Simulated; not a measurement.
# YO6Sr2Re, B3LYP5: a self-consistent calculation at fixed positions

Program: an electronic-structure code (development build), plane waves with its own PAW datasets. The cell is a known structure type with other elements put in, then strained and with its atoms displaced. It was generated, and needn't be a real material.

## Input

Lengths are in Å, energies in eV and positions fractional. Keys for the starting density, mixing and convergence are left out.

```yaml
crystal:
  lattice:
    - [0.027001, 4.065087, 4.090468]
    - [4.156641, -0.030038, 4.147507]
    - [4.127116, 4.092601, -0.000513]
  atoms:
    - { symbol: "Y", position: [0.509435, 0.50536, 0.485762] }
    - { symbol: O, position: [0.746514, 0.248488, 0.259297] }
    - { symbol: O, position: [0.251815, 0.751545, 0.249659] }
    - { symbol: O, position: [0.250993, 0.745221, 0.759302] }
    - { symbol: O, position: [0.753638, 0.247811, 0.742475] }
    - { symbol: O, position: [0.245278, 0.253937, 0.748654] }
    - { symbol: O, position: [0.757716, 0.751675, 0.247554] }
    - { symbol: Sr, position: [0.247223, 0.254487, 0.245131] }
    - { symbol: Sr, position: [0.752411, 0.760048, 0.747802] }
    - { symbol: Re, position: [0.996443, 0.003377, 0.996669] }
kpoints:
  mp_grid: { grid: [3, 2, 2], shift: [0, 0, 0] }
magnetization:
  spin_polarized: false
scf:
  occupations: { method: gaussian, width: 0.0613 }
hamiltonian:
  pseudopotentials: { kind: paw }
  xc: b3lyp5
basis:
  ecutwfc: 420
```

## Result

The hybrid ran on the mesh above. Its free energy and density were then corrected to a 4×4×4 mesh, by adding the change that a BLYP run showed between the two meshes.

- Free energy: -25253.5284 eV per cell, -2525.3528 eV per atom (its zero depends on the PAW datasets)
- Valence electrons: 82
- k-points at the start of the run: 8
- Spin: not polarised

Electrons near each atom are the smooth valence density's integral over a sphere (radii in Å: Y 1.40, O 0.95, Sr 1.40, Re 1.40). The spheres may overlap, only waves up to 11 Å⁻¹ are summed, and the values aren't ionic charges.

| Atom | Electrons |
|---|---|
| Y 1 | 9.90 |
| O 2 | 5.77 |
| O 3 | 5.76 |
| O 4 | 5.73 |
| O 5 | 5.76 |
| O 6 | 5.73 |
| O 7 | 5.78 |
| Sr 8 | 7.95 |
| Sr 9 | 7.95 |
| Re 10 | 13.72 |

Long-wave Fourier components of the smooth valence density, as its integral over the cell times exp(-iG·r), in electrons:

| h k l | d, Å | Re | Im |
|---|---|---|---|
| 0 1 0 | 4.795 | 3.58 | 0.01 |
| 0 0 1 | 4.750 | 3.32 | -0.47 |
| 1 1 1 | 4.748 | 2.85 | 0.25 |
| 1 0 0 | 4.707 | 3.92 | 0.67 |
| 0 1 1 | 4.128 | 15.6 | 1.32 |
| 1 1 0 | 4.119 | 15.6 | 0.33 |
| 1 0 1 | 4.094 | 15.5 | -0.22 |
| 1 2 1 | 2.936 | 13.1 | -0.31 |
| 0 1 -1 | 2.924 | 12.9 | -0.41 |
| 1 -1 0 | 2.907 | 12.8 | 0.98 |
| 1 1 2 | 2.906 | 12.9 | 1.25 |
| 1 0 -1 | 2.896 | 12.7 | -1.73 |
| 2 1 1 | 2.883 | 12.6 | -0.09 |
| 1 2 0 | 2.502 | 1.82 | 0.44 |

This state isn't known to be the ground state.
